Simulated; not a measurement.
# LaS, PBE: a self-consistent calculation at fixed positions

Program: an electronic-structure code (development build), plane waves with its own PAW datasets. The cell is a known structure type with other elements put in, at an estimated volume. It was generated, and needn't be a real material.

## Input

Lengths are in Å, energies in eV and positions fractional. Keys for the starting density, mixing and convergence are left out.

```yaml
crystal:
  lattice:
    - [3.87405, 0.0, 0.0]
    - [0.0, 3.87405, 0.0]
    - [0.0, 0.0, 3.87405]
  atoms:
    - { symbol: La, position: [0.5, 0.5, 0.5] }
    - { symbol: S, position: [0.0, 0.0, 0.0] }
kpoints:
  mp_grid: { grid: [5, 5, 5], shift: [0.0, 0.0, 0.0] }
magnetization:
  spin_polarized: false
scf:
  occupations: { method: fermi_dirac }
  lower_state_search: "off"
hamiltonian:
  pseudopotentials: { kind: paw }
  xc: pbe
basis:
  ecutwfc: 420
```

## Result

- Free energy: -7155.3616 eV per cell, -3577.6808 eV per atom (its zero depends on the PAW datasets)
- Energy extrapolated to zero smearing: -7155.3327 eV per cell
- Valence electrons: 17
- k-points at the start of the run: 10
- Spin: not polarised

Electrons near each atom are the smooth valence density's integral over a sphere (radii in Å: La 1.40, S 1.32). The spheres may overlap, only waves up to 11 Å⁻¹ are summed, and the values aren't ionic charges.

| Atom | Electrons |
|---|---|
| La 1 | 8.13 |
| S 2 | 5.19 |

Long-wave Fourier components of the smooth valence density, as its integral over the cell times exp(-iG·r), in electrons:

| h k l | d, Å | Re | Im |
|---|---|---|---|
| 0 0 1 | 3.874 | -1.91 | 0.00 |
| 0 1 0 | 3.874 | -1.91 | 0.00 |
| 1 0 0 | 3.874 | -1.91 | 0.00 |
| 0 1 1 | 2.739 | 5.55 | 0.00 |
| 0 1 -1 | 2.739 | 5.55 | 0.00 |
| 1 0 1 | 2.739 | 5.55 | 0.00 |
| 1 0 -1 | 2.739 | 5.55 | 0.00 |
| 1 1 0 | 2.739 | 5.55 | 0.00 |
| 1 -1 0 | 2.739 | 5.55 | 0.00 |
| 1 1 1 | 2.237 | -0.88 | 0.00 |
| 1 1 -1 | 2.237 | -0.88 | 0.00 |
| 1 -1 1 | 2.237 | -0.88 | 0.00 |
| 1 -1 -1 | 2.237 | -0.88 | 0.00 |
| 0 0 2 | 1.937 | 1.95 | 0.00 |

This state isn't known to be the ground state.
